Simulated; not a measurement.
# Tm3ZrBi2, r2SCAN +U: a self-consistent calculation at fixed positions

Program: an electronic-structure code (development build), plane waves with its own PAW datasets. The cell is a known structure type with other elements put in, at an estimated volume. It was generated, and needn't be a real material.

## Input

Lengths are in Å, energies in eV and positions fractional. Keys for the starting density, mixing and convergence are left out.

```yaml
crystal:
  lattice:
    - [2.453268, 4.249181, 0.0]
    - [-2.453268, 4.249181, 0.0]
    - [0.0, 0.0, 7.841229]
  atoms:
    - { symbol: Tm, position: [0.3333, 0.3334, 0.647] }
    - { symbol: Tm, position: [0.6667, 0.6666, 0.353] }
    - { symbol: Tm, position: [0.0, 0.0, 0.5] }
    - { symbol: Zr, position: [0.0, 0.0, 0.0] }
    - { symbol: Bi, position: [0.3333, 0.3334, 0.25328] }
    - { symbol: Bi, position: [0.6667, 0.6666, 0.74672] }
kpoints:
  mp_grid: { grid: [4, 4, 3], shift: [0.0, 0.0, 0.5] }
magnetization:
  spin_polarized: false
scf:
  occupations: { method: fermi_dirac }
hamiltonian:
  pseudopotentials: { kind: paw }
  xc: r2scan
  hubbard:
    projectors: all-electron-ortho-atomic
    sites: [{ species: Zr, l: d, u_eff: 1.04 }]
basis:
  ecutwfc: 500
```

## Result

- Free energy: -67782.5711 eV per cell, -11297.0952 eV per atom (its zero depends on the PAW datasets)
- Energy extrapolated to zero smearing: -67782.1363 eV per cell
- Valence electrons: 111
- k-points at the start of the run: 17
- Spin: not polarised

Electrons near each atom are the smooth valence density's integral over a sphere (radii in Å: Tm 1.40, Zr 1.40, Bi 1.40). The spheres may overlap, only waves up to 11 Å⁻¹ are summed, and the values aren't ionic charges.

| Atom | Electrons |
|---|---|
| Tm 1 | 21.17 |
| Tm 2 | 21.17 |
| Tm 3 | 21.14 |
| Zr 4 | 9.63 |
| Bi 5 | 13.05 |
| Bi 6 | 13.05 |

Eigenvalues of the Hubbard occupation matrices (for one spin):

- Zr 4 4d: 0.17 0.17 0.25 0.42 0.42

Long-wave Fourier components of the smooth valence density, as its integral over the cell times exp(-iG·r), in electrons:

| h k l | d, Å | Re | Im |
|---|---|---|---|
| 0 0 1 | 7.841 | -37.3 | 0.00 |
| 0 1 0 | 4.249 | -2.73 | 0.00 |
| 1 0 0 | 4.249 | -2.69 | 0.00 |
| 1 1 0 | 4.249 | -2.69 | 0.00 |
| 0 0 2 | 3.921 | -4.40 | 0.00 |
| 0 1 1 | 3.736 | 7.98 | 0.00 |
| 0 1 -1 | 3.736 | -7.02 | 0.00 |
| 1 0 1 | 3.736 | 7.97 | 0.00 |
| 1 0 -1 | 3.736 | -7.03 | 0.00 |
| 1 1 1 | 3.736 | -7.03 | 0.00 |
| 1 1 -1 | 3.736 | 7.97 | 0.00 |
| 0 1 2 | 2.881 | 7.50 | 0.00 |
| 0 1 -2 | 2.881 | 57.8 | 0.00 |
| 1 0 2 | 2.881 | 7.48 | 0.00 |

This state isn't known to be the ground state.
